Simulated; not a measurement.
# K4OCl2, PBEsol: a self-consistent calculation at fixed positions

Program: an electronic-structure code (development build), plane waves with its own PAW datasets. The cell is a known structure type with other elements put in, then strained and with its atoms displaced. It was generated, and needn't be a real material.

## Input

Lengths are in Å, energies in eV and positions fractional. Keys for the starting density, mixing and convergence are left out.

```yaml
crystal:
  lattice:
    - [-0.041342, 5.08092, 0.007717]
    - [5.041612, -0.041342, -0.010632]
    - [2.517211, 2.507394, -8.087701]
  atoms:
    - { symbol: K, position: [0.470685, 0.049596, 0.011188] }
    - { symbol: K, position: [0.965349, 0.550734, 0.991718] }
    - { symbol: K, position: [0.133699, 0.205353, 0.70465] }
    - { symbol: K, position: [0.837999, 0.83054, 0.310642] }
    - { symbol: O, position: [0.025278, 0.970414, 0.013012] }
    - { symbol: Cl, position: [0.374623, 0.366566, 0.29195] }
    - { symbol: Cl, position: [0.682315, 0.699871, 0.700429] }
kpoints:
  mp_grid: { grid: [4, 4, 3], shift: [0.0, 0.5, 0.5] }
magnetization:
  spin_polarized: false
scf:
  occupations: { method: methfessel_paxton, width: 0.05 }
  lower_state_search: "off"
hamiltonian:
  pseudopotentials: { kind: paw }
  xc: pbesol
basis:
  ecutwfc: 420
```

## Result

- Free energy: -8754.3904 eV per cell, -1250.6272 eV per atom (its zero depends on the PAW datasets)
- Energy extrapolated to zero smearing: -8754.3904 eV per cell
- Valence electrons: 56
- k-points at the start of the run: 24
- Spin: not polarised

Electrons near each atom are the smooth valence density's integral over a sphere (radii in Å: K 1.40, O 0.95, Cl 1.28). The spheres may overlap, only waves up to 11 Å⁻¹ are summed, and the values aren't ionic charges.

| Atom | Electrons |
|---|---|
| K 1 | 7.95 |
| K 2 | 8.00 |
| K 3 | 7.85 |
| K 4 | 7.88 |
| O 5 | 5.62 |
| Cl 6 | 6.17 |
| Cl 7 | 6.17 |

Long-wave Fourier components of the smooth valence density, as its integral over the cell times exp(-iG·r), in electrons:

| h k l | d, Å | Re | Im |
|---|---|---|---|
| 0 0 1 | 8.086 | 13.3 | -0.52 |
| 1 0 0 | 4.851 | 7.72 | 1.22 |
| 1 0 1 | 4.843 | 6.28 | 1.10 |
| 0 1 1 | 4.818 | 8.14 | -0.43 |
| 0 1 0 | 4.807 | 5.55 | 1.65 |
| 0 0 2 | 4.043 | -0.04 | -0.55 |
| 1 0 -1 | 3.703 | 2.73 | -4.22 |
| 1 0 2 | 3.692 | 1.66 | -1.04 |
| 0 1 2 | 3.690 | 2.75 | -0.42 |
| 0 1 -1 | 3.674 | 2.17 | 0.80 |
| 1 -1 0 | 3.608 | 14.8 | -4.97 |
| 1 1 1 | 3.550 | 13.2 | -2.79 |
| 1 -1 -1 | 3.301 | -7.33 | -6.99 |
| 1 -1 1 | 3.289 | -13.9 | -8.40 |

This state isn't known to be the ground state.
